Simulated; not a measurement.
# S4Rb4Mn2, PBE: a self-consistent calculation at fixed positions

Program: an electronic-structure code (development build), plane waves with its own PAW datasets. The cell is a slab in vacuum. It was generated, and needn't be a real material.

## Input

Lengths are in Å, energies in eV and positions fractional. Keys for the starting density, mixing and convergence are left out.

```yaml
crystal:
  lattice:
    - [13.231473, 0.0, 0.0]
    - [-1.613628, -6.375888, 0.0]
    - [0.0, 0.0, 19.63053526]
  atoms:
    - { symbol: S, position: [0.38182, 0.704124, 0.56700111], spin: 0.0 }
    - { symbol: S, position: [0.796582, 0.903415, 0.56447518], spin: 0.0 }
    - { symbol: S, position: [0.983091, 0.503989, 0.49063237], spin: 0.0 }
    - { symbol: S, position: [0.685912, 0.35578, 0.45077348], spin: 0.0 }
    - { symbol: Rb, position: [0.078084, 0.030305, 0.48569705], spin: 0.0 }
    - { symbol: Rb, position: [0.579733, 0.80155, 0.45058653], spin: 0.0 }
    - { symbol: Rb, position: [0.430209, 0.20725, 0.50874445], spin: 0.0 }
    - { symbol: Rb, position: [0.233931, 0.618367, 0.43299889], spin: 0.0 }
    - { symbol: Mn, position: [0.833488, 0.163432, 0.46996764], spin: 4.5 }
    - { symbol: Mn, position: [0.83054, 0.664672, 0.46936469], spin: -4.5 }
kpoints:
  mp_grid: { grid: [2, 3, 1], shift: [0.0, 0.0, 0.0] }
magnetization:
  spin_polarized: true
scf:
  occupations: { method: fermi_dirac, width: 0.0725 }
hamiltonian:
  pseudopotentials: { kind: paw }
  xc: pbe
efield:
  axis: 3
  dipole_correction: true
basis:
  ecutwfc: 420
```

## Result

- Free energy: -24478.4268 eV per cell, -2447.8427 eV per atom (its zero depends on the PAW datasets)
- Energy extrapolated to zero smearing: -24478.4033 eV per cell
- Valence electrons: 90
- k-points at the start of the run: 4
- Spin: collinear
- Total spin moment of the cell: about 0.0 μB

Electrons near each atom are the smooth valence density's integral over a sphere (radii in Å: S 1.32, Rb 1.40, Mn 1.40). The spheres may overlap, only waves up to 11 Å⁻¹ are summed, and the values aren't ionic charges. The spin moments are the program's own, from other spheres that don't overlap.

| Atom | Electrons | Spin moment, μB |
|---|---|---|
| S 1 | 5.05 | 0.00 |
| S 2 | 5.12 | 0.00 |
| S 3 | 5.19 | 0.00 |
| S 4 | 5.22 | -0.01 |
| Rb 5 | 7.44 | 0.00 |
| Rb 6 | 7.45 | 0.00 |
| Rb 7 | 7.44 | 0.00 |
| Rb 8 | 7.45 | 0.00 |
| Mn 9 | 13.82 | 4.06 |
| Mn 10 | 13.88 | -4.01 |

Long-wave Fourier components of the smooth valence density, as its integral over the cell times exp(-iG·r), in electrons:

| h k l | d, Å | Re | Im |
|---|---|---|---|
| 0 0 1 | 19.631 | -85.3 | -9.21 |
| 1 0 0 | 12.827 | 8.44 | 21.3 |
| 1 0 1 | 10.738 | -5.01 | -23.5 |
| 1 0 -1 | 10.738 | -12.5 | -18.1 |
| 0 0 2 | 9.815 | 72.7 | 17.3 |
| 1 0 2 | 7.795 | 2.08 | 24.5 |
| 1 0 -2 | 7.795 | 16.9 | 14.3 |
| 0 0 3 | 6.543 | -55.4 | -23.4 |
| 2 0 0 | 6.413 | -10.8 | 20.7 |
| 0 1 0 | 6.376 | 0.03 | 7.67 |
| 1 -1 0 | 6.366 | -2.01 | 5.66 |
| 2 0 1 | 6.096 | 6.30 | -16.6 |
| 2 0 -1 | 6.096 | 12.8 | -23.5 |
| 0 1 1 | 6.064 | -0.59 | -3.06 |

This state isn't known to be the ground state.
